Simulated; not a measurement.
# F8Re2P, BLYP: a self-consistent calculation at fixed positions

Program: an electronic-structure code (development build), plane waves with its own PAW datasets. The system is an isolated atom, molecule or cluster in a periodic box.

## Input

Lengths are in Å, energies in eV and positions fractional. Keys for the starting density, mixing and convergence are left out.

```yaml
crystal:
  lattice:
    - [14.586546, 0.0, 0.0]
    - [0.0, 14.586546, 0.0]
    - [0.0, 0.0, 14.586546]
  atoms:
    - { symbol: F, position: [0.5, 0.5, 0.5] }
    - { symbol: Re, position: [0.536767332, 0.600960839, 0.574083186], spin: 2 }
    - { symbol: F, position: [0.605818176, 0.518639026, 0.648166372] }
    - { symbol: F, position: [0.430949156, 0.582321981, 0.648166372] }
    - { symbol: F, position: [0.573534665, 0.701921677, 0.648166372] }
    - { symbol: F, position: [0.467716489, 0.683282651, 0.5] }
    - { symbol: F, position: [0.642585508, 0.619599696, 0.5] }
    - { symbol: P, position: [0.536767332, 0.393861681, 0.419743215] }
    - { symbol: F, position: [0.426465335, 0.415089271, 0.33948643] }
    - { symbol: Re, position: [0.357414492, 0.497411083, 0.265403244], spin: 2 }
    - { symbol: F, position: [0.394181824, 0.598371922, 0.33948643] }
kpoints:
  mp_grid: { grid: [1, 1, 1], shift: [0.0, 0.0, 0.0] }
magnetization:
  spin_polarized: true
scf:
  occupations: { method: gaussian, width: 0.0118 }
hamiltonian:
  pseudopotentials: { kind: paw }
  xc: blyp
total_charge: -1
basis:
  ecutwfc: 420
```

## Result

- Free energy: -29025.7649 eV per cell, -2638.7059 eV per atom (its zero depends on the PAW datasets)
- Energy extrapolated to zero smearing: -29025.7649 eV per cell
- Valence electrons: 92
- k-points at the start of the run: 1
- Spin: collinear
- Total spin moment of the cell: about 6.0 μB

Electrons near each atom are the smooth valence density's integral over a sphere (radii in Å: F 0.96, Re 1.40, P 1.39). The spheres may overlap, only waves up to 11 Å⁻¹ are summed, and the values aren't ionic charges. The spin moments are the program's own, from other spheres that don't overlap.

| Atom | Electrons | Spin moment, μB |
|---|---|---|
| F 1 | 6.75 | 0.04 |
| Re 2 | 14.44 | 0.92 |
| F 3 | 6.71 | 0.06 |
| F 4 | 6.71 | 0.07 |
| F 5 | 6.71 | 0.10 |
| F 6 | 6.70 | 0.06 |
| F 7 | 6.70 | 0.06 |
| P 8 | 4.03 | 0.14 |
| F 9 | 6.73 | 0.09 |
| Re 10 | 13.47 | 1.50 |
| F 11 | 6.66 | 0.11 |

Long-wave Fourier components of the smooth valence density, as its integral over the cell times exp(-iG·r), in electrons:

| h k l | d, Å | Re | Im |
|---|---|---|---|
| 0 0 1 | 14.586 | -59.6 | -5.17 |
| 0 1 0 | 14.586 | -71.9 | 28.2 |
| 1 0 0 | 14.586 | -76.0 | -5.78 |
| 0 1 1 | 10.314 | 30.8 | -14.3 |
| 0 1 -1 | 10.314 | 57.9 | -31.2 |
| 1 0 1 | 10.314 | 30.1 | -5.34 |
| 1 0 -1 | 10.314 | 73.5 | -5.59 |
| 1 1 0 | 10.314 | 53.6 | -16.4 |
| 1 -1 0 | 10.314 | 63.4 | 31.8 |
| 1 1 1 | 8.421 | -3.07 | 16.3 |
| 1 1 -1 | 8.421 | -65.2 | 29.7 |
| 1 -1 1 | 8.421 | -36.6 | -15.9 |
| 1 -1 -1 | 8.421 | -48.7 | -15.9 |
| 0 0 2 | 7.293 | 5.53 | -11.8 |

This state isn't known to be the ground state.
